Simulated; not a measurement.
# Pb2SrAl2, PBE: a self-consistent calculation at fixed positions

Program: an electronic-structure code (development build), plane waves with its own PAW datasets. The cell matches entry 7222882 of the Crystallography Open Database, at 1.047 times its volume per atom.

## Input

Lengths are in Å, energies in eV and positions fractional. Keys for the starting density, mixing and convergence are left out.

```yaml
crystal:
  lattice:
    - [0.0, 4.528747, 0.0]
    - [4.528747, 0.0, 0.0]
    - [2.264374, 2.264374, -5.681242]
  atoms:
    - { symbol: Pb, position: [0.378, 0.378, 0.244] }
    - { symbol: Pb, position: [0.622, 0.622, 0.756] }
    - { symbol: Sr, position: [0.0, 0.0, 0.0] }
    - { symbol: Al, position: [0.75, 0.25, 0.5] }
    - { symbol: Al, position: [0.25, 0.75, 0.5] }
kpoints:
  mp_grid: { grid: [4, 4, 3], shift: [0.5, 0.5, 0.5] }
magnetization:
  spin_polarized: false
scf:
  occupations: { method: fermi_dirac }
  lower_state_search: "off"
hamiltonian:
  pseudopotentials: { kind: paw }
  xc: pbe
basis:
  ecutwfc: 420
```

## Result

- Free energy: -28430.9892 eV per cell, -5686.1978 eV per atom (its zero depends on the PAW datasets)
- Energy extrapolated to zero smearing: -28430.9644 eV per cell
- Valence electrons: 44
- k-points at the start of the run: 16
- Spin: not polarised

Electrons near each atom are the smooth valence density's integral over a sphere (radii in Å: Pb 1.40, Sr 1.40, Al 1.40). The spheres may overlap, only waves up to 11 Å⁻¹ are summed, and the values aren't ionic charges.

| Atom | Electrons |
|---|---|
| Pb 1 | 12.40 |
| Pb 2 | 12.40 |
| Sr 3 | 8.08 |
| Al 4 | 2.16 |
| Al 5 | 2.16 |

Long-wave Fourier components of the smooth valence density, as its integral over the cell times exp(-iG·r), in electrons:

| h k l | d, Å | Re | Im |
|---|---|---|---|
| 0 0 1 | 5.681 | 4.66 | 0.00 |
| 0 1 0 | 4.207 | -7.95 | 0.00 |
| 0 1 1 | 4.207 | -7.93 | 0.00 |
| 1 0 0 | 4.207 | -7.95 | 0.00 |
| 1 0 1 | 4.207 | -7.93 | 0.00 |
| 1 -1 0 | 3.202 | 19.7 | 0.00 |
| 1 1 1 | 3.202 | 19.7 | 0.00 |
| 0 1 -1 | 2.905 | 14.1 | 0.00 |
| 1 0 -1 | 2.905 | 14.1 | 0.00 |
| 0 1 2 | 2.905 | 14.0 | 0.00 |
| 1 0 2 | 2.905 | 14.0 | 0.00 |
| 0 0 2 | 2.841 | -9.20 | 0.00 |
| 1 1 0 | 2.790 | 5.35 | 0.00 |
| 1 -1 1 | 2.790 | 5.36 | 0.00 |

This state isn't known to be the ground state.
